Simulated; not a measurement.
# Sm9Rh6, a composed functional: a self-consistent calculation at fixed positions

Program: an electronic-structure code (development build), plane waves with its own PAW datasets. The cell matches entry 2106469 of the Crystallography Open Database, at 1.046 times its volume per atom.

## Input

Lengths are in Å, energies in eV and positions fractional. Keys for the starting density, mixing and convergence are left out.

```yaml
crystal:
  lattice:
    - [4.416915, 2.550105, 5.592766]
    - [-4.416915, 2.550105, 5.592766]
    - [0.0, -5.100209, 5.592766]
  atoms:
    - { symbol: Sm, position: [0.3341, 0.8368, 0.1063] }
    - { symbol: Sm, position: [0.1063, 0.3341, 0.8368] }
    - { symbol: Sm, position: [0.8368, 0.1063, 0.3341] }
    - { symbol: Sm, position: [0.6659, 0.1632, 0.8937] }
    - { symbol: Sm, position: [0.8937, 0.6659, 0.1632] }
    - { symbol: Sm, position: [0.1632, 0.8937, 0.6659] }
    - { symbol: Sm, position: [0.2962, 0.2962, 0.2962] }
    - { symbol: Sm, position: [0.7038, 0.7038, 0.7038] }
    - { symbol: Rh, position: [0.6635, 0.4557, 0.0893] }
    - { symbol: Rh, position: [0.0893, 0.6635, 0.4557] }
    - { symbol: Rh, position: [0.4557, 0.0893, 0.6635] }
    - { symbol: Rh, position: [0.3365, 0.5443, 0.9107] }
    - { symbol: Rh, position: [0.9107, 0.3365, 0.5443] }
    - { symbol: Rh, position: [0.5443, 0.9107, 0.3365] }
    - { symbol: Sm, position: [0.5, 0.5, 0.5] }
kpoints:
  mp_grid: { grid: [3, 3, 3], shift: [0.5, 0.5, 0.5] }
magnetization:
  spin_polarized: false
scf:
  occupations: { method: gaussian, width: 0.1832 }
  lower_state_search: "off"
hamiltonian:
  pseudopotentials: { kind: paw }
  xc: { exchange: rpbe, correlation: pbe }
basis:
  ecutwfc: 420
```

## Result

- Free energy: -112724.6340 eV per cell, -7514.9756 eV per atom (its zero depends on the PAW datasets)
- Energy extrapolated to zero smearing: -112722.6274 eV per cell
- Valence electrons: 246
- k-points at the start of the run: 6
- Spin: not polarised

Electrons near each atom are the smooth valence density's integral over a sphere (radii in Å: Sm 1.40, Rh 1.40). The spheres may overlap, only waves up to 11 Å⁻¹ are summed, and the values aren't ionic charges.

| Atom | Electrons |
|---|---|
| Sm 1 | 13.71 |
| Sm 2 | 13.71 |
| Sm 3 | 13.71 |
| Sm 4 | 13.71 |
| Sm 5 | 13.71 |
| Sm 6 | 13.71 |
| Sm 7 | 13.76 |
| Sm 8 | 13.76 |
| Rh 9 | 16.22 |
| Rh 10 | 16.22 |
| Rh 11 | 16.22 |
| Rh 12 | 16.22 |
| Rh 13 | 16.22 |
| Rh 14 | 16.22 |
| Sm 15 | 13.80 |

Long-wave Fourier components of the smooth valence density, as its integral over the cell times exp(-iG·r), in electrons:

| h k l | d, Å | Re | Im |
|---|---|---|---|
| 0 0 1 | 6.961 | -19.4 | 0.00 |
| 0 1 0 | 6.961 | -19.4 | 0.00 |
| 1 0 0 | 6.961 | -19.4 | 0.00 |
| 0 1 1 | 5.653 | -2.39 | 0.00 |
| 1 0 1 | 5.653 | -2.39 | 0.00 |
| 1 1 0 | 5.653 | -2.39 | 0.00 |
| 1 1 1 | 5.593 | 16.6 | 0.00 |
| 0 1 -1 | 4.417 | -23.6 | 0.00 |
| 1 0 -1 | 4.417 | -23.6 | 0.00 |
| 1 -1 0 | 4.417 | -23.6 | 0.00 |
| 1 1 -1 | 3.729 | 5.82 | 0.00 |
| 1 -1 1 | 3.729 | 5.82 | 0.00 |
| 1 -1 -1 | 3.729 | 5.82 | 0.00 |
| 1 1 2 | 3.678 | 0.14 | 0.00 |

This state isn't known to be the ground state.
